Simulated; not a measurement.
# Fe4Si2O8, PBE: a self-consistent calculation at fixed positions

Program: an electronic-structure code (development build), plane waves with its own PAW datasets. The cell matches entry 9005826 of the Crystallography Open Database, at 1.033 times its volume per atom.

## Input

Lengths are in Å, energies in eV and positions fractional. Keys for the starting density, mixing and convergence are left out.

```yaml
crystal:
  lattice:
    - [0.0, 4.21584289, 4.21584289]
    - [4.21584289, 0.0, 4.21584289]
    - [4.21584289, 4.21584289, 0.0]
  atoms:
    - { symbol: Fe, position: [0.625, 0.625, 0.625], spin: 4.0 }
    - { symbol: Fe, position: [0.125, 0.625, 0.625], spin: -4.0 }
    - { symbol: Fe, position: [0.625, 0.625, 0.125], spin: 4.0 }
    - { symbol: Fe, position: [0.625, 0.125, 0.625], spin: -4.0 }
    - { symbol: Si, position: [0.0, 0.0, 0.0], spin: 0.0 }
    - { symbol: Si, position: [0.25, 0.25, 0.25], spin: 0.0 }
    - { symbol: O, position: [0.3654, 0.3654, 0.3654], spin: 0.0 }
    - { symbol: O, position: [0.3462, 0.8846, 0.8846], spin: 0.0 }
    - { symbol: O, position: [0.3654, 0.3654, 0.9038], spin: 0.0 }
    - { symbol: O, position: [0.8846, 0.3462, 0.8846], spin: 0.0 }
    - { symbol: O, position: [0.9038, 0.3654, 0.3654], spin: 0.0 }
    - { symbol: O, position: [0.8846, 0.8846, 0.8846], spin: 0.0 }
    - { symbol: O, position: [0.3654, 0.9038, 0.3654], spin: 0.0 }
    - { symbol: O, position: [0.8846, 0.8846, 0.3462], spin: 0.0 }
kpoints:
  mp_grid: { grid: [4, 4, 4], shift: [0.0, 0.0, 0.0] }
magnetization:
  spin_polarized: true
scf:
  occupations: { method: fermi_dirac }
hamiltonian:
  pseudopotentials: { kind: paw }
  xc: pbe
basis:
  ecutwfc: 420
```

## Result

- Free energy: -23736.5312 eV per cell, -1695.4665 eV per atom (its zero depends on the PAW datasets)
- Energy extrapolated to zero smearing: -23736.4197 eV per cell
- Valence electrons: 120
- k-points at the start of the run: 18
- Spin: collinear
- Total spin moment of the cell: about -16.0 μB

Electrons near each atom are the smooth valence density's integral over a sphere (radii in Å: Fe 1.40, Si 1.40, O 0.95). The spheres may overlap, only waves up to 11 Å⁻¹ are summed, and the values aren't ionic charges. The spin moments are the program's own, from other spheres that don't overlap.

| Atom | Electrons | Spin moment, μB |
|---|---|---|
| Fe 1 | 15.24 | -3.46 |
| Fe 2 | 15.24 | -3.46 |
| Fe 3 | 15.24 | -3.46 |
| Fe 4 | 15.24 | -3.46 |
| Si 5 | 6.23 | -0.01 |
| Si 6 | 6.23 | -0.01 |
| O 7 | 5.78 | -0.14 |
| O 8 | 5.78 | -0.14 |
| O 9 | 5.78 | -0.14 |
| O 10 | 5.78 | -0.14 |
| O 11 | 5.78 | -0.14 |
| O 12 | 5.78 | -0.14 |
| O 13 | 5.78 | -0.14 |
| O 14 | 5.78 | -0.14 |

Long-wave Fourier components of the smooth valence density, as its integral over the cell times exp(-iG·r), in electrons:

| h k l | d, Å | Re | Im |
|---|---|---|---|
| 0 0 1 | 4.868 | -14.3 | 14.3 |
| 0 1 0 | 4.868 | -14.3 | 14.3 |
| 1 0 0 | 4.868 | -14.3 | 14.3 |
| 1 1 1 | 4.868 | -14.3 | -14.3 |
| 1 2 1 | 2.981 | 2.25 | 0.00 |
| 2 1 1 | 2.981 | 2.25 | 0.00 |
| 0 1 -1 | 2.981 | 2.25 | 0.00 |
| 1 0 -1 | 2.981 | 2.25 | 0.00 |
| 1 1 2 | 2.981 | 2.25 | 0.00 |
| 1 -1 0 | 2.981 | 2.25 | 0.00 |
| 0 1 2 | 2.542 | 15.7 | 15.7 |
| 0 2 1 | 2.542 | 15.7 | 15.7 |
| 1 0 2 | 2.542 | 15.7 | 15.7 |
| 1 1 -1 | 2.542 | 15.7 | -15.7 |

This state isn't known to be the ground state.
